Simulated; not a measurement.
# Be2Al2F8O4, PBE: a self-consistent calculation at fixed positions

Program: an electronic-structure code (development build), plane waves with its own PAW datasets. The cell is a known structure type with other elements put in, then strained and with its atoms displaced. It was generated, and needn't be a real material.

## Input

Lengths are in Å, energies in eV and positions fractional. Keys for the starting density, mixing and convergence are left out.

```yaml
crystal:
  lattice:
    - [4.528545, 0.029626, 0.025888]
    - [-2.103962, 5.940024, -0.096402]
    - [-0.516441, -1.62718, 6.350452]
  atoms:
    - { symbol: Be, position: [0.359188, 0.377179, 0.21553] }
    - { symbol: Be, position: [0.664853, 0.62643, 0.773322] }
    - { symbol: Al, position: [0.013493, 0.819079, 0.323976] }
    - { symbol: Al, position: [0.009185, 0.176092, 0.683214] }
    - { symbol: F, position: [0.235222, 0.696766, 0.306456] }
    - { symbol: F, position: [0.752464, 0.306794, 0.696589] }
    - { symbol: F, position: [0.195351, 0.015044, 0.205458] }
    - { symbol: F, position: [0.785909, 0.970544, 0.782818] }
    - { symbol: F, position: [0.710973, 0.675807, 0.120364] }
    - { symbol: F, position: [0.248761, 0.310437, 0.89401] }
    - { symbol: F, position: [0.226102, 0.356067, 0.551069] }
    - { symbol: F, position: [0.738186, 0.627937, 0.459183] }
    - { symbol: O, position: [0.788016, 0.241301, 0.134253] }
    - { symbol: O, position: [0.230258, 0.768982, 0.874459] }
    - { symbol: O, position: [0.206664, 0.972721, 0.595459] }
    - { symbol: O, position: [0.786662, 0.994482, 0.402919] }
kpoints:
  mp_grid: { grid: [4, 3, 3], shift: [0.5, 0.5, 0.5] }
magnetization:
  spin_polarized: false
scf:
  occupations: { method: fermi_dirac }
  lower_state_search: "off"
hamiltonian:
  pseudopotentials: { kind: paw }
  xc: pbe
basis:
  ecutwfc: 420
```

## Result

- Free energy: -9985.3600 eV per cell, -624.0850 eV per atom (its zero depends on the PAW datasets)
- Energy extrapolated to zero smearing: -9985.1262 eV per cell
- Valence electrons: 90
- k-points at the start of the run: 18
- Spin: not polarised

Electrons near each atom are the smooth valence density's integral over a sphere (radii in Å: Be 1.31, Al 1.40, F 0.96, O 0.95). The spheres may overlap, only waves up to 11 Å⁻¹ are summed, and the values aren't ionic charges.

| Atom | Electrons |
|---|---|
| Be 1 | 0.98 |
| Be 2 | 0.99 |
| Al 3 | 7.85 |
| Al 4 | 7.37 |
| F 5 | 6.88 |
| F 6 | 6.79 |
| F 7 | 6.75 |
| F 8 | 6.75 |
| F 9 | 6.77 |
| F 10 | 6.83 |
| F 11 | 6.76 |
| F 12 | 6.71 |
| O 13 | 5.15 |
| O 14 | 5.14 |
| O 15 | 5.50 |
| O 16 | 5.46 |

Long-wave Fourier components of the smooth valence density, as its integral over the cell times exp(-iG·r), in electrons:

| h k l | d, Å | Re | Im |
|---|---|---|---|
| 0 0 1 | 6.330 | -6.78 | -0.08 |
| 0 1 0 | 5.747 | 6.47 | 1.09 |
| 0 1 -1 | 4.947 | -13.4 | -1.56 |
| 1 0 0 | 4.223 | 9.11 | -0.06 |
| 1 -1 0 | 4.183 | 8.33 | 0.92 |
| 1 0 -1 | 3.805 | -2.72 | -1.25 |
| 0 1 1 | 3.790 | 12.5 | -0.54 |
| 1 -1 1 | 3.542 | -8.19 | -0.11 |
| 1 -1 -1 | 3.440 | 3.26 | 1.08 |
| 1 0 1 | 3.279 | -2.09 | -0.95 |
| 0 0 2 | 3.165 | -6.13 | -1.28 |
| 0 1 -2 | 3.141 | 0.71 | -0.92 |
| 1 1 -1 | 2.960 | 8.01 | 0.65 |
| 1 1 0 | 2.942 | 5.40 | -2.91 |

This state isn't known to be the ground state.
